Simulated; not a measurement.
# C8Ca4, r2SCAN: a self-consistent calculation at fixed positions

Program: an electronic-structure code (development build), plane waves with its own PAW datasets. The cell matches entry 1540818 of the Crystallography Open Database, at 1.000 times its volume per atom.

## Input

Lengths are in Å, energies in eV and positions fractional. Keys for the starting density, mixing and convergence are left out.

```yaml
crystal:
  lattice:
    - [4.22033, 5.91999, 0.0]
    - [4.19967, -5.91999, 0.0]
    - [0.17186, 0.23337, -3.92933]
  atoms:
    - { symbol: C, position: [0.313, 0.061, 0.808] }
    - { symbol: C, position: [0.687, 0.939, 0.192] }
    - { symbol: Ca, position: [0.516, 0.234, 0.283] }
    - { symbol: Ca, position: [0.484, 0.766, 0.717] }
    - { symbol: Ca, position: [0.984, 0.766, 0.217] }
    - { symbol: Ca, position: [0.016, 0.234, 0.783] }
    - { symbol: C, position: [0.19, 0.942, 0.683] }
    - { symbol: C, position: [0.81, 0.058, 0.317] }
    - { symbol: C, position: [0.75, 0.43, 0.683] }
    - { symbol: C, position: [0.25, 0.57, 0.317] }
    - { symbol: C, position: [0.75, 0.57, 0.808] }
    - { symbol: C, position: [0.25, 0.43, 0.192] }
kpoints:
  mp_grid: { grid: [3, 3, 5], shift: [0.5, 0.5, 0.5] }
magnetization:
  spin_polarized: false
scf:
  occupations: { method: fermi_dirac }
  lower_state_search: "off"
hamiltonian:
  pseudopotentials: { kind: paw }
  xc: r2scan
basis:
  ecutwfc: 500
```

## Result

- Free energy: -9297.7189 eV per cell, -774.8099 eV per atom (its zero depends on the PAW datasets)
- Energy extrapolated to zero smearing: -9297.7189 eV per cell
- Valence electrons: 72
- k-points at the start of the run: 23
- Spin: not polarised

Electrons near each atom are the smooth valence density's integral over a sphere (radii in Å: C 1.06, Ca 1.40). The spheres may overlap, only waves up to 11 Å⁻¹ are summed, and the values aren't ionic charges.

| Atom | Electrons |
|---|---|
| C 1 | 4.55 |
| C 2 | 4.55 |
| Ca 3 | 8.41 |
| Ca 4 | 8.41 |
| Ca 5 | 8.39 |
| Ca 6 | 8.39 |
| C 7 | 4.55 |
| C 8 | 4.55 |
| C 9 | 4.60 |
| C 10 | 4.60 |
| C 11 | 4.60 |
| C 12 | 4.60 |

Long-wave Fourier components of the smooth valence density, as its integral over the cell times exp(-iG·r), in electrons:

| h k l | d, Å | Re | Im |
|---|---|---|---|
| 0 1 0 | 6.856 | 3.79 | 0.00 |
| 1 0 0 | 6.851 | -0.14 | 0.00 |
| 1 1 0 | 4.206 | -0.17 | 0.00 |
| 0 0 1 | 3.929 | -0.65 | 0.00 |
| 1 -2 0 | 3.569 | 0.11 | 0.00 |
| 2 -1 0 | 3.567 | 7.46 | 0.00 |
| 1 0 1 | 3.516 | 4.88 | 0.00 |
| 0 2 0 | 3.428 | -9.70 | 0.00 |
| 2 0 0 | 3.425 | 5.37 | 0.00 |
| 0 1 1 | 3.411 | 0.05 | 0.00 |
| 0 1 -1 | 3.408 | -0.10 | 0.00 |
| 1 -1 1 | 3.365 | -1.25 | 0.00 |
| 1 0 -1 | 3.310 | 1.63 | 0.00 |
| 1 -1 -1 | 3.186 | 7.14 | 0.00 |

This state isn't known to be the ground state.
